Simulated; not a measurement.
# Co4N2, a composed functional: a self-consistent calculation at fixed positions

Program: an electronic-structure code (development build), plane waves with its own PAW datasets. The cell matches entry 1528414 of the Crystallography Open Database, at 1.029 times its volume per atom.

## Input

Lengths are in Å, energies in eV and positions fractional. Keys for the starting density, mixing and convergence are left out.

```yaml
crystal:
  lattice:
    - [2.881005, 0.0, 0.0]
    - [0.0, 4.649993, 0.0]
    - [0.0, 0.0, 4.386175]
  atoms:
    - { symbol: Co, position: [0.0, 0.325, 0.261] }
    - { symbol: Co, position: [0.5, 0.175, 0.761] }
    - { symbol: Co, position: [0.0, 0.675, 0.739] }
    - { symbol: Co, position: [0.5, 0.825, 0.239] }
    - { symbol: "N", position: [0.0, 0.0, 0.0] }
    - { symbol: "N", position: [0.5, 0.5, 0.5] }
kpoints:
  mp_grid: { grid: [6, 4, 4], shift: [0.0, 0.5, 0.5] }
magnetization:
  spin_polarized: false
scf:
  occupations: { method: fermi_dirac }
  lower_state_search: "off"
hamiltonian:
  pseudopotentials: { kind: paw }
  xc: { exchange: rpw86, correlation: vwn5 }
basis:
  ecutwfc: 420
```

## Result

- Free energy: -21516.1722 eV per cell, -3586.0287 eV per atom (its zero depends on the PAW datasets)
- Energy extrapolated to zero smearing: -21516.0716 eV per cell
- Valence electrons: 78
- k-points at the start of the run: 16
- Spin: not polarised

Electrons near each atom are the smooth valence density's integral over a sphere (radii in Å: Co 1.39, N 1.02). The spheres may overlap, only waves up to 11 Å⁻¹ are summed, and the values aren't ionic charges.

| Atom | Electrons |
|---|---|
| Co 1 | 17.23 |
| Co 2 | 17.23 |
| Co 3 | 17.23 |
| Co 4 | 17.23 |
| N 5 | 5.10 |
| N 6 | 5.10 |

Long-wave Fourier components of the smooth valence density, as its integral over the cell times exp(-iG·r), in electrons:

| h k l | d, Å | Re | Im |
|---|---|---|---|
| 0 1 1 | 3.191 | 8.52 | 0.00 |
| 0 1 -1 | 3.191 | 8.52 | 0.00 |
| 1 1 0 | 2.449 | -14.8 | 0.00 |
| 1 -1 0 | 2.449 | -14.8 | 0.00 |
| 1 0 1 | 2.408 | 2.43 | 0.00 |
| 1 0 -1 | 2.408 | 2.43 | 0.00 |
| 0 2 0 | 2.325 | -20.2 | 0.00 |
| 0 0 2 | 2.193 | -36.2 | 0.00 |
| 1 1 1 | 2.138 | -36.2 | 0.00 |
| 1 1 -1 | 2.138 | 36.2 | 0.00 |
| 1 -1 1 | 2.138 | 36.2 | 0.00 |
| 1 -1 -1 | 2.138 | -36.2 | 0.00 |
| 0 2 1 | 2.054 | 31.8 | 0.00 |
| 0 2 -1 | 2.054 | -31.8 | 0.00 |

This state isn't known to be the ground state.
